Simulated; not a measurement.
# Co2SmP2, a composed functional: a self-consistent calculation at fixed positions

Program: an electronic-structure code (development build), plane waves with its own PAW datasets. The cell is a known structure type with other elements put in, then strained and with its atoms displaced. It was generated, and needn't be a real material.

## Input

Lengths are in Å, energies in eV and positions fractional. Keys for the starting density, mixing and convergence are left out.

```yaml
crystal:
  lattice:
    - [-0.082595, 4.012253, -0.067444]
    - [4.045613, -0.082595, -0.155891]
    - [2.168526, 2.045739, -4.778596]
  atoms:
    - { symbol: Co, position: [0.772175, 0.243945, 0.497168] }
    - { symbol: Co, position: [0.191208, 0.747129, 0.495641] }
    - { symbol: Sm, position: [0.982415, 0.013086, 0.034135] }
    - { symbol: P, position: [0.344693, 0.391848, 0.234508] }
    - { symbol: P, position: [0.585377, 0.634347, 0.751061] }
kpoints:
  mp_grid: { grid: [5, 5, 4], shift: [0.5, 0.5, 0.5] }
magnetization:
  spin_polarized: false
scf:
  occupations: { method: fermi_dirac }
  lower_state_search: standard
hamiltonian:
  pseudopotentials: { kind: paw }
  xc: { exchange: r2scan, correlation: pbe }
basis:
  ecutwfc: 500
```

## Result

- Free energy: -20036.2275 eV per cell, -4007.2455 eV per atom (its zero depends on the PAW datasets)
- Energy extrapolated to zero smearing: -20036.1043 eV per cell
- Valence electrons: 60
- k-points at the start of the run: 50
- Spin: not polarised

Electrons near each atom are the smooth valence density's integral over a sphere (radii in Å: Co 1.39, Sm 1.40, P 1.39). The spheres may overlap, only waves up to 11 Å⁻¹ are summed, and the values aren't ionic charges.

| Atom | Electrons |
|---|---|
| Co 1 | 17.12 |
| Co 2 | 17.03 |
| Sm 3 | 13.80 |
| P 4 | 5.14 |
| P 5 | 5.06 |

Long-wave Fourier components of the smooth valence density, as its integral over the cell times exp(-iG·r), in electrons:

| h k l | d, Å | Re | Im |
|---|---|---|---|
| 0 0 1 | 4.654 | -17.7 | -3.22 |
| 0 1 1 | 3.813 | 6.12 | -2.99 |
| 1 0 1 | 3.731 | -0.35 | -3.08 |
| 1 0 0 | 3.633 | 13.6 | 1.12 |
| 0 1 0 | 3.598 | 6.86 | -0.55 |
| 1 -1 0 | 2.906 | -12.6 | 0.54 |
| 1 1 1 | 2.784 | -12.5 | -4.85 |
| 0 1 2 | 2.560 | 7.94 | -3.57 |
| 1 -1 -1 | 2.500 | 28.6 | 4.21 |
| 1 0 2 | 2.498 | 13.9 | -0.81 |
| 1 1 2 | 2.478 | 28.0 | 1.40 |
| 1 -1 1 | 2.432 | 28.3 | 2.22 |
| 1 0 -1 | 2.411 | 2.08 | 1.87 |
| 0 1 -1 | 2.370 | 7.32 | 0.72 |

This state isn't known to be the ground state.
